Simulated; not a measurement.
# Rb2TeBr6, a composed functional: a self-consistent calculation at fixed positions

Program: an electronic-structure code (development build), plane waves with its own PAW datasets. The cell is a known structure type with other elements put in, then strained and with its atoms displaced. It was generated, and needn't be a real material.

## Input

Lengths are in Å, energies in eV and positions fractional. Keys for the starting density, mixing and convergence are left out.

```yaml
crystal:
  lattice:
    - [-0.002919, 5.491409, 5.464621]
    - [5.444329, 0.001995, 5.459707]
    - [5.399142, 5.441308, 0.047182]
  atoms:
    - { symbol: Rb, position: [0.229734, 0.274615, 0.274269] }
    - { symbol: Rb, position: [0.749903, 0.766229, 0.759558] }
    - { symbol: Te, position: [0.997375, 0.999846, 0.987054] }
    - { symbol: Br, position: [0.741177, 0.275732, 0.226187] }
    - { symbol: Br, position: [0.283836, 0.772112, 0.204872] }
    - { symbol: Br, position: [0.27646, 0.763584, 0.73935] }
    - { symbol: Br, position: [0.740905, 0.232633, 0.783269] }
    - { symbol: Br, position: [0.234555, 0.259249, 0.723596] }
    - { symbol: Br, position: [0.784388, 0.744771, 0.233713] }
kpoints:
  mp_grid: { grid: [3, 3, 3], shift: [0.0, 0.5, 0.5] }
magnetization:
  spin_polarized: false
scf:
  occupations: { method: methfessel_paxton, width: 0.0194 }
  lower_state_search: "off"
hamiltonian:
  pseudopotentials: { kind: paw }
  xc: { exchange: rpw86, correlation: lyp }
basis:
  ecutwfc: 420
```

## Result

- Free energy: -30549.2711 eV per cell, -3394.3635 eV per atom (its zero depends on the PAW datasets)
- Energy extrapolated to zero smearing: -30549.2711 eV per cell
- Valence electrons: 76
- k-points at the start of the run: 14
- Spin: not polarised

Electrons near each atom are the smooth valence density's integral over a sphere (radii in Å: Rb 1.40, Te 1.40, Br 1.40). The spheres may overlap, only waves up to 11 Å⁻¹ are summed, and the values aren't ionic charges.

| Atom | Electrons |
|---|---|
| Rb 1 | 7.41 |
| Rb 2 | 7.41 |
| Te 3 | 13.95 |
| Br 4 | 6.03 |
| Br 5 | 6.04 |
| Br 6 | 6.05 |
| Br 7 | 6.10 |
| Br 8 | 6.06 |
| Br 9 | 6.09 |

Long-wave Fourier components of the smooth valence density, as its integral over the cell times exp(-iG·r), in electrons:

| h k l | d, Å | Re | Im |
|---|---|---|---|
| 1 0 0 | 6.306 | 13.5 | 0.25 |
| 1 1 1 | 6.302 | 16.4 | 1.14 |
| 0 1 0 | 6.299 | 13.7 | 0.07 |
| 0 0 1 | 6.229 | 15.8 | 1.21 |
| 1 0 1 | 5.465 | 9.96 | 3.65 |
| 1 1 0 | 5.438 | 9.80 | -1.03 |
| 0 1 1 | 5.423 | 10.4 | 5.90 |
| 2 1 1 | 3.873 | 13.6 | 0.20 |
| 1 -1 0 | 3.867 | 13.1 | 1.83 |
| 1 2 1 | 3.855 | 13.0 | -1.47 |
| 0 1 -1 | 3.837 | 13.8 | -1.35 |
| 1 1 2 | 3.832 | 12.9 | 0.43 |
| 1 0 -1 | 3.825 | 12.8 | 3.13 |
| 2 0 1 | 3.306 | 9.89 | 1.14 |

This state isn't known to be the ground state.
